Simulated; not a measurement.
# Rh2Sb2, PBE: a self-consistent calculation at fixed positions

Program: an electronic-structure code (development build), plane waves with its own PAW datasets. The cell is a known structure type with other elements put in, at an estimated volume. It was generated, and needn't be a real material.

## Input

Lengths are in Å, energies in eV and positions fractional. Keys for the starting density, mixing and convergence are left out.

```yaml
crystal:
  lattice:
    - [5.54662972, 2.77331486, 2.77331486]
    - [2.77331486, 5.54662972, 2.77331486]
    - [2.77331486, 2.77331486, 5.54662972]
  atoms:
    - { symbol: Rh, position: [0.0, 0.0, 0.0], spin: 4.0 }
    - { symbol: Rh, position: [0.5, 0.5, 0.5], spin: 4.0 }
    - { symbol: Sb, position: [0.25, 0.25, 0.25] }
    - { symbol: Sb, position: [0.75, 0.75, 0.75] }
kpoints:
  mp_grid: { grid: [5, 5, 5], shift: [0.0, 0.0, 0.0] }
magnetization:
  spin_polarized: true
scf:
  occupations: { method: gaussian, width: 0.012 }
hamiltonian:
  pseudopotentials: { kind: paw }
  xc: pbe
basis:
  ecutwfc: 420
```

## Result

- Free energy: -25774.9612 eV per cell, -6443.7403 eV per atom (its zero depends on the PAW datasets)
- Energy extrapolated to zero smearing: -25774.9611 eV per cell
- Valence electrons: 64
- k-points at the start of the run: 19
- Spin: collinear, with every site's spin moment under 0.01 μB

Electrons near each atom are the smooth valence density's integral over a sphere (radii in Å: Rh 1.40, Sb 1.40). The spheres may overlap, only waves up to 11 Å⁻¹ are summed, and the values aren't ionic charges.

| Atom | Electrons |
|---|---|
| Rh 1 | 16.20 |
| Rh 2 | 16.20 |
| Sb 3 | 13.08 |
| Sb 4 | 13.08 |

Long-wave Fourier components of the smooth valence density, as its integral over the cell times exp(-iG·r), in electrons:

| h k l | d, Å | Re | Im |
|---|---|---|---|
| 0 1 1 | 3.202 | 4.02 | 0.00 |
| 1 0 1 | 3.202 | 4.02 | 0.00 |
| 1 1 0 | 3.202 | 4.02 | 0.00 |
| 2 2 2 | 3.202 | 4.02 | 0.00 |
| 1 1 2 | 2.773 | 36.4 | 0.00 |
| 1 2 1 | 2.773 | 36.4 | 0.00 |
| 2 1 1 | 2.773 | 36.4 | 0.00 |
| 0 1 -1 | 1.961 | 24.4 | 0.00 |
| 1 0 -1 | 1.961 | 24.4 | 0.00 |
| 1 -1 0 | 1.961 | 24.4 | 0.00 |
| 2 3 3 | 1.961 | 24.4 | 0.00 |
| 3 2 3 | 1.961 | 24.4 | 0.00 |
| 3 3 2 | 1.961 | 24.4 | 0.00 |
| 0 0 2 | 1.672 | 0.40 | 0.00 |

This state isn't known to be the ground state.
